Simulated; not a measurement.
# F12Bi2Ag, r2SCAN: a self-consistent calculation at fixed positions

Program: an electronic-structure code (development build), plane waves with its own PAW datasets. The cell is strained, with displaced atoms. It was generated, and needn't be a real material.

## Input

Lengths are in Å, energies in eV and positions fractional. Keys for the starting density, mixing and convergence are left out.

```yaml
crystal:
  lattice:
    - [5.252942, -0.043335, 0.009636]
    - [2.324452, 5.031113, 0.028267]
    - [0.164853, 2.327738, 8.580357]
  atoms:
    - { symbol: F, position: [0.313887, 0.254159, 0.230131] }
    - { symbol: F, position: [0.696826, 0.75471, 0.773318] }
    - { symbol: F, position: [0.115568, 0.790992, 0.294039] }
    - { symbol: F, position: [0.861462, 0.231316, 0.71244] }
    - { symbol: F, position: [0.694499, 0.779347, 0.120677] }
    - { symbol: F, position: [0.309686, 0.228693, 0.879412] }
    - { symbol: F, position: [0.792553, 0.227443, 0.367987] }
    - { symbol: F, position: [0.239259, 0.765465, 0.643225] }
    - { symbol: Bi, position: [0.725811, 0.044256, 0.227492] }
    - { symbol: Bi, position: [0.261284, 0.0004, 0.776107] }
    - { symbol: F, position: [0.688846, 0.774381, 0.433361] }
    - { symbol: F, position: [0.304448, 0.221019, 0.575083] }
    - { symbol: F, position: [0.790019, 0.264738, 0.042212] }
    - { symbol: F, position: [0.229596, 0.745616, 0.94534] }
    - { symbol: Ag, position: [0.5204, 0.520262, 0.494565] }
kpoints:
  mp_grid: { grid: [4, 4, 2], shift: [0.5, 0.0, 0.0] }
magnetization:
  spin_polarized: false
scf:
  occupations: { method: fermi_dirac }
  lower_state_search: "off"
hamiltonian:
  pseudopotentials: { kind: paw }
  xc: r2scan
basis:
  ecutwfc: 500
```

## Result

- Free energy: -42134.1093 eV per cell, -2808.9406 eV per atom (its zero depends on the PAW datasets)
- Energy extrapolated to zero smearing: -42134.0339 eV per cell
- Valence electrons: 133
- k-points at the start of the run: 16
- Spin: not polarised

Electrons near each atom are the smooth valence density's integral over a sphere (radii in Å: F 0.96, Bi 1.40, Ag 1.40). The spheres may overlap, only waves up to 11 Å⁻¹ are summed, and the values aren't ionic charges.

| Atom | Electrons |
|---|---|
| F 1 | 6.69 |
| F 2 | 6.65 |
| F 3 | 6.75 |
| F 4 | 6.75 |
| F 5 | 6.69 |
| F 6 | 6.79 |
| F 7 | 6.78 |
| F 8 | 6.74 |
| Bi 9 | 13.49 |
| Bi 10 | 13.75 |
| F 11 | 6.76 |
| F 12 | 6.75 |
| F 13 | 6.73 |
| F 14 | 6.78 |
| Ag 15 | 17.86 |

Long-wave Fourier components of the smooth valence density, as its integral over the cell times exp(-iG·r), in electrons:

| h k l | d, Å | Re | Im |
|---|---|---|---|
| 0 0 1 | 8.569 | -13.4 | 0.62 |
| 0 1 0 | 4.867 | 13.1 | -1.03 |
| 0 1 1 | 4.820 | 13.1 | -2.23 |
| 1 0 0 | 4.764 | -18.1 | 2.32 |
| 1 1 0 | 4.474 | 14.0 | -5.27 |
| 1 0 -1 | 4.346 | -12.4 | -2.15 |
| 0 0 2 | 4.284 | -10.6 | 2.64 |
| 1 1 1 | 4.244 | 13.6 | 1.68 |
| 1 0 1 | 4.004 | 37.8 | -2.12 |
| 0 1 -1 | 3.818 | 16.7 | -2.42 |
| 0 1 2 | 3.750 | -35.1 | 3.85 |
| 1 1 -1 | 3.736 | -37.3 | 5.48 |
| 1 1 2 | 3.365 | 15.8 | -3.29 |
| 1 0 -2 | 3.350 | -19.4 | 1.97 |

This state isn't known to be the ground state.
